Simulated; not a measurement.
# Cu2Ga2Se4F6CaPb, a composed functional: a self-consistent calculation at fixed positions

Program: an electronic-structure code (development build), plane waves with its own PAW datasets. The cell is a stack of two films. It was generated, and needn't be a real material.

## Input

Lengths are in Å, energies in eV and positions fractional. Keys for the starting density, mixing and convergence are left out.

```yaml
crystal:
  lattice:
    - [6.382951, -0.033432, -0.075655]
    - [2.682058, -5.243047, -0.0909]
    - [-0.12241, 0.119317, 10.190523]
  atoms:
    - { symbol: Cu, position: [0.539231, 0.568629, 0.08725] }
    - { symbol: Cu, position: [0.342949, 0.697723, 0.469206] }
    - { symbol: Ga, position: [0.761249, 0.964678, 0.344102] }
    - { symbol: Ga, position: [0.129946, 0.300616, 0.22369] }
    - { symbol: Se, position: [0.440948, 0.914064, 0.300341] }
    - { symbol: Se, position: [0.020721, 0.588879, 0.402066] }
    - { symbol: Se, position: [0.270895, 0.454154, 0.037655] }
    - { symbol: Se, position: [0.829055, 0.21609, 0.166451] }
    - { symbol: F, position: [0.45925, 0.192229, 0.714701] }
    - { symbol: F, position: [0.639508, 0.873589, 0.932316] }
    - { symbol: F, position: [0.122265, 0.866501, 0.932507] }
    - { symbol: F, position: [0.92328, 0.221885, 0.716886] }
    - { symbol: F, position: [0.141575, 0.387101, 0.951159] }
    - { symbol: F, position: [0.438795, 0.738068, 0.711496] }
    - { symbol: Ca, position: [0.641133, 0.396137, 0.600309] }
    - { symbol: Pb, position: [0.281336, 0.08815, 0.836069] }
kpoints:
  mp_grid: { grid: [3, 4, 2], shift: [0.5, 0.0, 0.5] }
magnetization:
  spin_polarized: false
scf:
  occupations: { method: fermi_dirac, width: 0.0941 }
  lower_state_search: "off"
hamiltonian:
  pseudopotentials: { kind: paw }
  xc:
    exchange: { pbe: { weight: 1.0, kappa: 0.492, mu: 0.1537 } }
    correlation: pbesol
basis:
  ecutwfc: 420
```

## Result

- Free energy: -60860.5265 eV per cell, -3803.7829 eV per atom (its zero depends on the PAW datasets)
- Energy extrapolated to zero smearing: -60860.4414 eV per cell
- Valence electrons: 194
- k-points at the start of the run: 12
- Spin: not polarised

Electrons near each atom are the smooth valence density's integral over a sphere (radii in Å: Cu 1.40, Ga 1.40, Se 1.40, F 0.96, Ca 1.40, Pb 1.40). The spheres may overlap, only waves up to 11 Å⁻¹ are summed, and the values aren't ionic charges.

| Atom | Electrons |
|---|---|
| Cu 1 | 18.60 |
| Cu 2 | 18.35 |
| Ga 3 | 12.38 |
| Ga 4 | 12.41 |
| Se 5 | 15.19 |
| Se 6 | 15.27 |
| Se 7 | 17.98 |
| Se 8 | 15.19 |
| F 9 | 6.73 |
| F 10 | 6.60 |
| F 11 | 6.61 |
| F 12 | 6.69 |
| F 13 | 7.51 |
| F 14 | 6.68 |
| Ca 15 | 8.78 |
| Pb 16 | 12.36 |

Long-wave Fourier components of the smooth valence density, as its integral over the cell times exp(-iG·r), in electrons:

| h k l | d, Å | Re | Im |
|---|---|---|---|
| 0 0 1 | 10.186 | 11.8 | -31.5 |
| 1 0 0 | 5.667 | -21.5 | -25.8 |
| 0 1 0 | 5.228 | -13.5 | 1.25 |
| 1 1 0 | 5.221 | 7.28 | -14.4 |
| 0 0 2 | 5.093 | 0.99 | 8.06 |
| 1 0 -1 | 4.975 | -10.7 | 0.19 |
| 1 0 1 | 4.930 | 8.79 | -16.0 |
| 1 1 -1 | 4.709 | -10.9 | -7.13 |
| 0 1 -1 | 4.695 | -14.4 | -33.2 |
| 0 1 1 | 4.609 | 0.32 | -15.1 |
| 1 1 1 | 4.586 | -0.91 | 0.11 |
| 1 0 -2 | 3.808 | -23.8 | -34.4 |
| 1 0 2 | 3.768 | 14.1 | -0.33 |
| 1 1 -2 | 3.707 | 37.9 | 65.8 |

This state isn't known to be the ground state.
